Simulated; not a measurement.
# F6TiAg, PBE: a self-consistent calculation at fixed positions

Program: an electronic-structure code (development build), plane waves with its own PAW datasets. The cell is disordered. It was generated, and needn't be a real material.

## Input

Lengths are in Å, energies in eV and positions fractional. Keys for the starting density, mixing and convergence are left out.

```yaml
crystal:
  lattice:
    - [4.654371, -0.024012, -0.137075]
    - [-0.371984, 5.351306, -0.364064]
    - [-0.087966, 0.491171, 4.879171]
  atoms:
    - { symbol: F, position: [0.798445, 0.976293, 0.525021] }
    - { symbol: F, position: [0.794094, 0.109687, 0.145408] }
    - { symbol: Ti, position: [0.26939, 0.826942, 0.224823] }
    - { symbol: F, position: [0.61662, 0.651877, 0.644589] }
    - { symbol: F, position: [0.773825, 0.422005, 0.925005] }
    - { symbol: F, position: [0.031137, 0.713493, 0.719186] }
    - { symbol: F, position: [0.720935, 0.343753, 0.439395] }
    - { symbol: Ag, position: [0.239445, 0.269504, 0.709066] }
kpoints:
  mp_grid: { grid: [4, 4, 4], shift: [0.0, 0.0, 0.5] }
magnetization:
  spin_polarized: false
scf:
  occupations: { method: fermi_dirac }
  lower_state_search: "off"
hamiltonian:
  pseudopotentials: { kind: paw }
  xc: pbe
basis:
  ecutwfc: 420
```

## Result

- Free energy: -14924.3163 eV per cell, -1865.5395 eV per atom (its zero depends on the PAW datasets)
- Energy extrapolated to zero smearing: -14924.0919 eV per cell
- Valence electrons: 73
- k-points at the start of the run: 32
- Spin: not polarised

Electrons near each atom are the smooth valence density's integral over a sphere (radii in Å: F 0.96, Ti 1.40, Ag 1.40). The spheres may overlap, only waves up to 11 Å⁻¹ are summed, and the values aren't ionic charges.

| Atom | Electrons |
|---|---|
| F 1 | 6.50 |
| F 2 | 6.50 |
| Ti 3 | 9.98 |
| F 4 | 6.50 |
| F 5 | 6.49 |
| F 6 | 6.55 |
| F 7 | 6.50 |
| Ag 8 | 17.65 |

Long-wave Fourier components of the smooth valence density, as the integral over the cell of the density times exp(-iG·r), in electrons:

| h k l | d, Å | Re | Im |
|---|---|---|---|
| 0 1 0 | 5.360 | -0.71 | -7.82 |
| 0 0 1 | 4.897 | -10.4 | 14.2 |
| 1 0 0 | 4.639 | 4.90 | 3.04 |
| 0 1 1 | 3.671 | 6.38 | -13.7 |
| 1 -1 0 | 3.638 | 2.12 | -2.49 |
| 0 1 -1 | 3.562 | -8.50 | 12.6 |
| 1 0 -1 | 3.447 | -4.66 | -5.85 |
| 1 1 0 | 3.391 | 4.79 | -2.32 |
| 1 0 1 | 3.294 | 8.92 | 1.74 |
| 1 -1 -1 | 3.002 | -12.6 | -25.4 |
| 1 -1 1 | 2.845 | -6.89 | 18.8 |
| 1 1 -1 | 2.806 | 5.87 | 17.7 |
| 1 1 1 | 2.770 | 0.58 | -26.0 |
| 0 2 0 | 2.680 | -14.5 | 6.69 |

This state isn't known to be the ground state.
